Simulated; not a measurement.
# Sb4As2S4, r2SCAN: a self-consistent calculation at fixed positions

Program: an electronic-structure code (development build), plane waves with its own PAW datasets. The cell is strained, with displaced atoms. It was generated, and needn't be a real material.

## Input

Lengths are in Å, energies in eV and positions fractional. Keys for the starting density, mixing and convergence are left out.

```yaml
crystal:
  lattice:
    - [-0.000679, 3.969022, 0.01068]
    - [5.342485, -1.985432, -0.027088]
    - [-0.001502, 1.954046, -11.430104]
  atoms:
    - { symbol: Sb, position: [0.034776, 0.752137, 0.806116] }
    - { symbol: Sb, position: [0.098619, 0.281413, 0.175653] }
    - { symbol: Sb, position: [0.859725, 0.256394, 0.612725] }
    - { symbol: Sb, position: [0.167883, 0.806487, 0.410374] }
    - { symbol: As, position: [0.341615, 0.824166, 0.011874] }
    - { symbol: As, position: [0.53666, 0.203975, 0.012203] }
    - { symbol: S, position: [0.272426, 0.180301, 0.752486] }
    - { symbol: S, position: [0.767664, 0.762593, 0.211901] }
    - { symbol: S, position: [0.492459, 0.739816, 0.614335] }
    - { symbol: S, position: [0.427493, 0.255294, 0.397187] }
kpoints:
  mp_grid: { grid: [5, 4, 2], shift: [0.5, 0.0, 0.0] }
magnetization:
  spin_polarized: false
scf:
  occupations: { method: fermi_dirac }
hamiltonian:
  pseudopotentials: { kind: paw }
  xc: r2scan
basis:
  ecutwfc: 500
```

## Result

- Free energy: -39346.9296 eV per cell, -3934.6930 eV per atom (its zero depends on the PAW datasets)
- Energy extrapolated to zero smearing: -39346.8833 eV per cell
- Valence electrons: 114
- k-points at the start of the run: 22
- Spin: not polarised

Electrons near each atom are the smooth valence density's integral over a sphere (radii in Å: Sb 1.40, As 1.40, S 1.32). The spheres may overlap, only waves up to 11 Å⁻¹ are summed, and the values aren't ionic charges.

| Atom | Electrons |
|---|---|
| Sb 1 | 13.04 |
| Sb 2 | 12.92 |
| Sb 3 | 12.88 |
| Sb 4 | 12.86 |
| As 5 | 14.30 |
| As 6 | 14.51 |
| S 7 | 5.44 |
| S 8 | 5.12 |
| S 9 | 5.23 |
| S 10 | 5.25 |

Long-wave Fourier components of the smooth valence density, as its integral over the cell times exp(-iG·r), in electrons:

| h k l | d, Å | Re | Im |
|---|---|---|---|
| 0 0 1 | 11.435 | 10.0 | 0.58 |
| 0 0 2 | 5.718 | 9.36 | -9.14 |
| 0 1 0 | 5.342 | 12.8 | -0.91 |
| 0 1 1 | 4.847 | 0.23 | -0.77 |
| 0 1 -1 | 4.833 | 10.9 | -1.57 |
| 0 1 2 | 3.911 | -16.4 | 3.63 |
| 0 1 -2 | 3.896 | 34.8 | -4.73 |
| 0 0 3 | 3.812 | 10.5 | -11.1 |
| 1 -1 0 | 3.676 | -21.3 | -12.5 |
| 1 0 0 | 3.674 | 5.91 | -17.6 |
| 1 0 1 | 3.670 | -21.5 | -3.17 |
| 1 -1 1 | 3.669 | 2.20 | -13.6 |
| 1 -1 -1 | 3.352 | -10.6 | 1.08 |
| 1 0 -1 | 3.348 | -6.18 | -9.76 |

This state isn't known to be the ground state.
